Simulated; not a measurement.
# Yb2Pt4, r2SCAN: a self-consistent calculation at fixed positions

Program: an electronic-structure code (development build), plane waves with its own PAW datasets. The cell is a known structure type with other elements put in, at an estimated volume. It was generated, and needn't be a real material.

## Input

Lengths are in Å, energies in eV and positions fractional. Keys for the starting density, mixing and convergence are left out.

```yaml
crystal:
  lattice:
    - [0.0, 3.735319, 3.735319]
    - [3.735319, 0.0, 3.735319]
    - [3.735319, 3.735319, 0.0]
  atoms:
    - { symbol: Yb, position: [0.0, 0.0, 0.0] }
    - { symbol: Yb, position: [0.25, 0.25, 0.25] }
    - { symbol: Pt, position: [0.625, 0.625, 0.625] }
    - { symbol: Pt, position: [0.125, 0.625, 0.625] }
    - { symbol: Pt, position: [0.625, 0.625, 0.125] }
    - { symbol: Pt, position: [0.625, 0.125, 0.625] }
kpoints:
  mp_grid: { grid: [4, 4, 4], shift: [0.0, 0.0, 0.0] }
magnetization:
  spin_polarized: false
scf:
  occupations: { method: fermi_dirac, width: 0.0404 }
  lower_state_search: standard
hamiltonian:
  pseudopotentials: { kind: paw }
  xc: r2scan
basis:
  ecutwfc: 500
```

## Result

- Free energy: -77765.4917 eV per cell, -12960.9153 eV per atom (its zero depends on the PAW datasets)
- Energy extrapolated to zero smearing: -77765.4687 eV per cell
- Valence electrons: 120
- k-points at the start of the run: 8
- Spin: not polarised

Electrons near each atom are the smooth valence density's integral over a sphere (radii in Å: Yb 1.40, Pt 1.40). The spheres may overlap, only waves up to 11 Å⁻¹ are summed, and the values aren't ionic charges.

| Atom | Electrons |
|---|---|
| Yb 1 | 22.16 |
| Yb 2 | 22.16 |
| Pt 3 | 17.32 |
| Pt 4 | 17.32 |
| Pt 5 | 17.32 |
| Pt 6 | 17.32 |

Long-wave Fourier components of the smooth valence density, as its integral over the cell times exp(-iG·r), in electrons:

| h k l | d, Å | Re | Im |
|---|---|---|---|
| 0 1 0 | 4.313 | -0.28 | 0.28 |
| 1 0 0 | 4.313 | -0.28 | 0.28 |
| 0 0 1 | 4.313 | -0.28 | 0.28 |
| 1 1 1 | 4.313 | -0.28 | -0.28 |
| 1 -1 0 | 2.641 | 30.2 | 0.00 |
| 0 1 -1 | 2.641 | 30.2 | 0.00 |
| 1 0 -1 | 2.641 | 30.2 | 0.00 |
| 1 2 1 | 2.641 | 30.2 | 0.00 |
| 2 1 1 | 2.641 | 30.2 | 0.00 |
| 1 1 2 | 2.641 | 30.2 | 0.00 |
| 0 2 1 | 2.252 | 24.4 | 24.4 |
| 1 1 -1 | 2.252 | 24.4 | -24.4 |
| 1 2 0 | 2.252 | 24.4 | 24.4 |
| 1 -1 1 | 2.252 | 24.4 | -24.4 |

This state isn't known to be the ground state.
